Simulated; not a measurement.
# KAsF6, PBE: a self-consistent calculation at fixed positions

Program: an electronic-structure code (development build), plane waves with its own PAW datasets. The cell is strained, with displaced atoms. It was generated, and needn't be a real material.

## Input

Lengths are in Å, energies in eV and positions fractional. Keys for the starting density, mixing and convergence are left out.

```yaml
crystal:
  lattice:
    - [3.687436, 2.125986, 2.417247]
    - [-3.754339, 2.212278, 2.443131]
    - [0.041279, -4.263318, 2.364615]
  atoms:
    - { symbol: K, position: [0.484774, 0.529152, 0.508605], spin: 0.125 }
    - { symbol: As, position: [0.015611, 0.996347, 0.004516], spin: 0.125 }
    - { symbol: F, position: [0.198168, 0.146088, 0.883679], spin: 0.125 }
    - { symbol: F, position: [0.890032, 0.253542, 0.284228], spin: 0.125 }
    - { symbol: F, position: [0.192059, 0.903222, 0.280836], spin: 0.125 }
    - { symbol: F, position: [0.765398, 0.725836, 0.025606], spin: 0.125 }
    - { symbol: F, position: [0.067376, 0.726458, 0.74473], spin: 0.125 }
    - { symbol: F, position: [0.75014, 0.05314, 0.720468], spin: 0.125 }
kpoints:
  mp_grid: { grid: [4, 4, 4], shift: [0.5, 0.0, 0.0] }
magnetization:
  spin_polarized: true
scf:
  occupations: { method: fermi_dirac, width: 0.045 }
hamiltonian:
  pseudopotentials: { kind: paw }
  xc: pbe
basis:
  ecutwfc: 420
total_charge: 1.0
```

## Result

- Free energy: -11241.4854 eV per cell, -1405.1857 eV per atom (its zero depends on the PAW datasets)
- Energy extrapolated to zero smearing: -11241.4637 eV per cell
- Valence electrons: 65
- k-points at the start of the run: 32
- Spin: collinear
- Total spin moment of the cell: about 1.0 μB

Electrons near each atom are the smooth valence density's integral over a sphere (radii in Å: K 1.40, As 1.40, F 0.96). The spheres may overlap, only waves up to 11 Å⁻¹ are summed, and the values aren't ionic charges. The spin moments are the program's own, from other spheres that don't overlap.

| Atom | Electrons | Spin moment, μB |
|---|---|---|
| K 1 | 7.79 | 0.00 |
| As 2 | 19.34 | 0.00 |
| F 3 | 7.45 | 0.01 |
| F 4 | 6.55 | 0.21 |
| F 5 | 6.78 | 0.03 |
| F 6 | 6.69 | 0.19 |
| F 7 | 6.67 | 0.25 |
| F 8 | 6.61 | 0.23 |

Long-wave Fourier components of the smooth valence density, as its integral over the cell times exp(-iG·r), in electrons:

| h k l | d, Å | Re | Im |
|---|---|---|---|
| 0 1 0 | 4.873 | 18.4 | 4.31 |
| 1 0 0 | 4.791 | 20.8 | 0.39 |
| 0 0 1 | 4.755 | 12.1 | 3.37 |
| 0 1 -1 | 3.752 | 19.1 | 0.35 |
| 1 -1 0 | 3.720 | 17.4 | -3.71 |
| 1 0 -1 | 3.678 | 17.5 | 0.99 |
| 1 1 0 | 3.177 | 18.0 | -3.01 |
| 0 1 1 | 3.137 | 12.8 | 3.89 |
| 1 0 1 | 3.136 | 15.1 | -0.18 |
| 1 1 -1 | 2.960 | 9.50 | 2.03 |
| 1 -1 1 | 2.948 | 14.2 | -3.11 |
| 1 -1 -1 | 2.912 | 15.8 | -8.37 |
| 0 2 0 | 2.437 | 2.60 | -6.70 |
| 1 1 1 | 2.408 | -16.2 | -8.03 |

This state isn't known to be the ground state.
